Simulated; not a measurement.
# VAsMg4, PBE: a self-consistent calculation at fixed positions

Program: an electronic-structure code (development build), plane waves with its own PAW datasets. The cell is a known structure type with other elements put in, at an estimated volume. It was generated, and needn't be a real material.

## Input

Lengths are in Å, energies in eV and positions fractional. Keys for the starting density, mixing and convergence are left out.

```yaml
crystal:
  lattice:
    - [-2.832461, 2.832461, 3.838273]
    - [2.832461, -2.832461, 3.838273]
    - [2.832461, 2.832461, -3.838273]
  atoms:
    - { symbol: V, position: [0.0, 0.0, 0.0] }
    - { symbol: As, position: [0.25, 0.75, 0.5] }
    - { symbol: Mg, position: [0.389, 0.35, 0.503] }
    - { symbol: Mg, position: [0.65, 0.153, 0.039] }
    - { symbol: Mg, position: [0.847, 0.886, 0.497] }
    - { symbol: Mg, position: [0.114, 0.611, 0.961] }
kpoints:
  mp_grid: { grid: [4, 4, 5], shift: [0.5, 0.5, 0.5] }
magnetization:
  spin_polarized: false
scf:
  occupations: { method: methfessel_paxton, width: 0.1069 }
  lower_state_search: "off"
hamiltonian:
  pseudopotentials: { kind: paw }
  xc: pbe
basis:
  ecutwfc: 420
```

## Result

- Free energy: -15455.6707 eV per cell, -2575.9451 eV per atom (its zero depends on the PAW datasets)
- Energy extrapolated to zero smearing: -15455.6673 eV per cell
- Valence electrons: 68
- k-points at the start of the run: 40
- Spin: not polarised

Electrons near each atom are the smooth valence density's integral over a sphere (radii in Å: V 1.40, As 1.40, Mg 1.40). The spheres may overlap, only waves up to 11 Å⁻¹ are summed, and the values aren't ionic charges.

| Atom | Electrons |
|---|---|
| V 1 | 12.44 |
| As 2 | 14.22 |
| Mg 3 | 9.22 |
| Mg 4 | 9.22 |
| Mg 5 | 9.22 |
| Mg 6 | 9.22 |

Long-wave Fourier components of the smooth valence density, as its integral over the cell times exp(-iG·r), in electrons:

| h k l | d, Å | Re | Im |
|---|---|---|---|
| 0 1 0 | 4.558 | 10.5 | 9.67 |
| 0 1 -1 | 4.558 | 10.5 | -9.67 |
| 1 0 0 | 4.558 | 10.5 | -9.67 |
| 1 0 -1 | 4.558 | 10.5 | 9.68 |
| 1 -1 0 | 4.006 | -2.32 | 0.00 |
| 0 0 1 | 4.006 | -2.32 | 0.00 |
| 1 1 -1 | 3.838 | 0.94 | 0.00 |
| 1 -1 -1 | 2.833 | -9.08 | 0.00 |
| 1 -1 1 | 2.833 | -9.08 | 0.00 |
| 0 2 -1 | 2.771 | 17.4 | -26.7 |
| 1 1 0 | 2.771 | 17.4 | 26.7 |
| 2 0 -1 | 2.771 | 17.4 | -26.7 |
| 1 1 -2 | 2.771 | 17.4 | 26.7 |
| 0 1 1 | 2.406 | 2.59 | -10.8 |

This state isn't known to be the ground state.
